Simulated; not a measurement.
# OC, r2SCAN: a self-consistent calculation at fixed positions

Program: an electronic-structure code (development build), plane waves with its own PAW datasets. The cell is a known structure type with other elements put in, then strained and with its atoms displaced. It was generated, and needn't be a real material.

## Input

Lengths are in Å, energies in eV and positions fractional. Keys for the starting density, mixing and convergence are left out.

```yaml
crystal:
  lattice:
    - [0.002746, 1.884332, 1.87761]
    - [1.896468, 0.004654, 1.875702]
    - [1.897836, 1.883791, 0.003286]
  atoms:
    - { symbol: O, position: [0.028203, 0.981872, 0.00922] }
    - { symbol: C, position: [0.497267, 0.489896, 0.518599] }
kpoints:
  mp_grid: { grid: [8, 8, 8], shift: [0.5, 0.5, 0.0] }
magnetization:
  spin_polarized: false
scf:
  occupations: { method: fermi_dirac }
  lower_state_search: "off"
hamiltonian:
  pseudopotentials: { kind: paw }
  xc: r2scan
basis:
  ecutwfc: 500
```

## Result

- Free energy: -812.4218 eV per cell, -406.2109 eV per atom (its zero depends on the PAW datasets)
- Energy extrapolated to zero smearing: -812.4194 eV per cell
- Valence electrons: 10
- k-points at the start of the run: 256
- Spin: not polarised

Electrons near each atom are the smooth valence density's integral over a sphere (radii in Å: O 0.95, C 1.06). The spheres may overlap, only waves up to 11 Å⁻¹ are summed, and the values aren't ionic charges.

| Atom | Electrons |
|---|---|
| O 1 | 5.62 |
| C 2 | 3.35 |

Long-wave Fourier components of the smooth valence density, as its integral over the cell times exp(-iG·r), in electrons:

| h k l | d, Å | Re | Im |
|---|---|---|---|
| 1 1 1 | 2.180 | 1.98 | -0.33 |
| 1 0 0 | 2.175 | 1.95 | -0.54 |
| 0 0 1 | 2.175 | 2.00 | -0.06 |
| 0 1 0 | 2.172 | 1.98 | 0.28 |
| 0 1 1 | 1.896 | 3.69 | 0.13 |
| 1 0 1 | 1.882 | 3.56 | -0.76 |
| 1 1 0 | 1.875 | 3.62 | -0.14 |
| 1 1 2 | 1.337 | 1.55 | -0.28 |
| 1 -1 0 | 1.334 | 1.50 | -0.42 |
| 1 2 1 | 1.334 | 1.56 | -0.01 |
| 1 0 -1 | 1.333 | 1.54 | -0.16 |
| 2 1 1 | 1.330 | 1.48 | -0.42 |
| 0 1 -1 | 1.326 | 1.51 | 0.26 |
| 1 2 2 | 1.143 | 0.76 | -0.08 |

This state isn't known to be the ground state.
